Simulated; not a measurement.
# NiF4, HSE06: a self-consistent calculation at fixed positions

Program: an electronic-structure code (development build), plane waves with its own PAW datasets. The cell is a known structure type with other elements put in, at an estimated volume. It was generated, and needn't be a real material.

## Input

Lengths are in Å, energies in eV and positions fractional. Keys for the starting density, mixing and convergence are left out.

```yaml
crystal:
  lattice:
    - [0.0, 4.000496, 0.0]
    - [4.000496, 0.0, 0.0]
    - [2.000248, 2.000248, -3.980873]
  atoms:
    - { symbol: Ni, position: [0.0, 0.0, 0.0], spin: 2.0 }
    - { symbol: F, position: [0.5, 0.0, 0.0], spin: 0.0 }
    - { symbol: F, position: [0.0, 0.5, 0.0], spin: 0.0 }
    - { symbol: F, position: [0.2277, 0.2277, 0.5446], spin: 0.0 }
    - { symbol: F, position: [0.7723, 0.7723, 0.4554], spin: 0.0 }
kpoints:
  mp_grid: { grid: [5, 5, 5], shift: [0, 0, 0] }
magnetization:
  spin_polarized: true
scf:
  occupations: { method: fermi_dirac }
hamiltonian:
  pseudopotentials: { kind: paw }
  xc: hse06
basis:
  ecutwfc: 420
```

## Result

- Free energy: -9064.4598 eV per cell, -1812.8920 eV per atom (its zero depends on the PAW datasets)
- Energy extrapolated to zero smearing: -9064.4494 eV per cell
- Valence electrons: 46
- k-points at the start of the run: 18
- Spin: collinear
- Total spin moment of the cell: about 4.0 μB

Electrons near each atom are the smooth valence density's integral over a sphere (radii in Å: Ni 1.38, F 0.96). The spheres may overlap, only waves up to 11 Å⁻¹ are summed, and the values aren't ionic charges. The spin moments are the program's own, from other spheres that don't overlap.

| Atom | Electrons | Spin moment, μB |
|---|---|---|
| Ni 1 | 17.85 | 2.32 |
| F 2 | 6.71 | 0.21 |
| F 3 | 6.71 | 0.21 |
| F 4 | 6.53 | 0.56 |
| F 5 | 6.53 | 0.56 |

Long-wave Fourier components of the smooth valence density, as its integral over the cell times exp(-iG·r), in electrons:

| h k l | d, Å | Re | Im |
|---|---|---|---|
| 0 0 1 | 3.981 | 15.3 | 0.00 |
| 0 1 0 | 3.575 | 15.6 | 0.00 |
| 0 1 1 | 3.575 | 15.6 | 0.00 |
| 1 0 0 | 3.575 | 15.6 | 0.00 |
| 1 0 1 | 3.575 | 15.6 | 0.00 |
| 1 1 1 | 2.829 | 12.5 | 0.00 |
| 1 -1 0 | 2.829 | 12.6 | 0.00 |
| 1 1 0 | 2.306 | -6.25 | 0.00 |
| 1 1 2 | 2.306 | -6.25 | 0.00 |
| 1 -1 1 | 2.306 | -6.44 | 0.00 |
| 1 -1 -1 | 2.306 | -6.44 | 0.00 |
| 0 1 2 | 2.212 | 7.52 | 0.00 |
| 0 1 -1 | 2.212 | 7.52 | 0.00 |
| 1 0 2 | 2.212 | 7.52 | 0.00 |

This state isn't known to be the ground state.
